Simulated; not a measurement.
# Hg8I4O4, PBE: a self-consistent calculation at fixed positions

Program: an electronic-structure code (development build), plane waves with its own PAW datasets. The cell is strained, with displaced atoms. It was generated, and needn't be a real material.

## Input

Lengths are in Å, energies in eV and positions fractional. Keys for the starting density, mixing and convergence are left out.

```yaml
crystal:
  lattice:
    - [-0.013237, 7.025815, 0.023372]
    - [8.807989, -3.529596, -0.082948]
    - [1.401695, -0.024532, -6.541733]
  atoms:
    - { symbol: Hg, position: [0.734638, 0.860223, 0.767661] }
    - { symbol: Hg, position: [0.916554, 0.133134, 0.7043] }
    - { symbol: Hg, position: [0.243516, 0.151364, 0.219098] }
    - { symbol: Hg, position: [0.061069, 0.845683, 0.271772] }
    - { symbol: Hg, position: [0.326788, 0.481523, 0.796046] }
    - { symbol: Hg, position: [0.88533, 0.52119, 0.728494] }
    - { symbol: Hg, position: [0.629177, 0.516395, 0.191347] }
    - { symbol: Hg, position: [0.164922, 0.493409, 0.272936] }
    - { symbol: I, position: [0.449695, 0.209172, 0.679895] }
    - { symbol: I, position: [0.219315, 0.759183, 0.833562] }
    - { symbol: I, position: [0.542205, 0.768879, 0.324119] }
    - { symbol: I, position: [0.773126, 0.210826, 0.149961] }
    - { symbol: O, position: [0.63451, 0.589342, 0.852406] }
    - { symbol: O, position: [0.042197, 0.398381, 0.654272] }
    - { symbol: O, position: [0.338687, 0.413885, 0.131457] }
    - { symbol: O, position: [0.942095, 0.604953, 0.324845] }
kpoints:
  mp_grid: { grid: [3, 2, 3], shift: [0.5, 0.0, 0.5] }
magnetization:
  spin_polarized: false
scf:
  occupations: { method: fermi_dirac }
  lower_state_search: "off"
hamiltonian:
  pseudopotentials: { kind: paw }
  xc: pbe
basis:
  ecutwfc: 420
```

## Result

- Free energy: -142821.1318 eV per cell, -8926.3207 eV per atom (its zero depends on the PAW datasets)
- Energy extrapolated to zero smearing: -142821.1299 eV per cell
- Valence electrons: 252
- k-points at the start of the run: 10
- Spin: not polarised

Electrons near each atom are the smooth valence density's integral over a sphere (radii in Å: Hg 1.40, I 1.40, O 0.95). The spheres may overlap, only waves up to 11 Å⁻¹ are summed, and the values aren't ionic charges.

| Atom | Electrons |
|---|---|
| Hg 1 | 18.62 |
| Hg 2 | 18.62 |
| Hg 3 | 18.49 |
| Hg 4 | 18.59 |
| Hg 5 | 18.67 |
| Hg 6 | 18.62 |
| Hg 7 | 18.70 |
| Hg 8 | 18.63 |
| I 9 | 15.05 |
| I 10 | 15.11 |
| I 11 | 15.09 |
| I 12 | 15.05 |
| O 13 | 5.57 |
| O 14 | 5.60 |
| O 15 | 5.72 |
| O 16 | 5.54 |

Long-wave Fourier components of the smooth valence density, as the integral over the cell of the density times exp(-iG·r), in electrons:

| h k l | d, Å | Re | Im |
|---|---|---|---|
| 0 1 0 | 8.591 | -36.9 | 3.17 |
| 0 0 1 | 6.530 | 9.09 | 1.11 |
| 1 -1 0 | 6.508 | 17.1 | 10.7 |
| 1 0 0 | 6.498 | 13.2 | -4.84 |
| 0 1 1 | 5.847 | -6.16 | 0.80 |
| 1 -1 -1 | 4.828 | 27.3 | 8.19 |
| 1 0 1 | 4.792 | -30.4 | 1.72 |
| 0 1 -1 | 4.727 | -11.4 | -2.67 |
| 1 -2 0 | 4.444 | 6.26 | -0.50 |
| 1 0 -1 | 4.440 | 9.21 | -4.42 |
| 1 1 0 | 4.434 | 1.34 | 11.4 |
| 1 -1 1 | 4.418 | -14.2 | -11.0 |
| 0 2 0 | 4.295 | 5.60 | -11.0 |
| 0 2 1 | 4.011 | 3.44 | 4.83 |

This state isn't known to be the ground state.
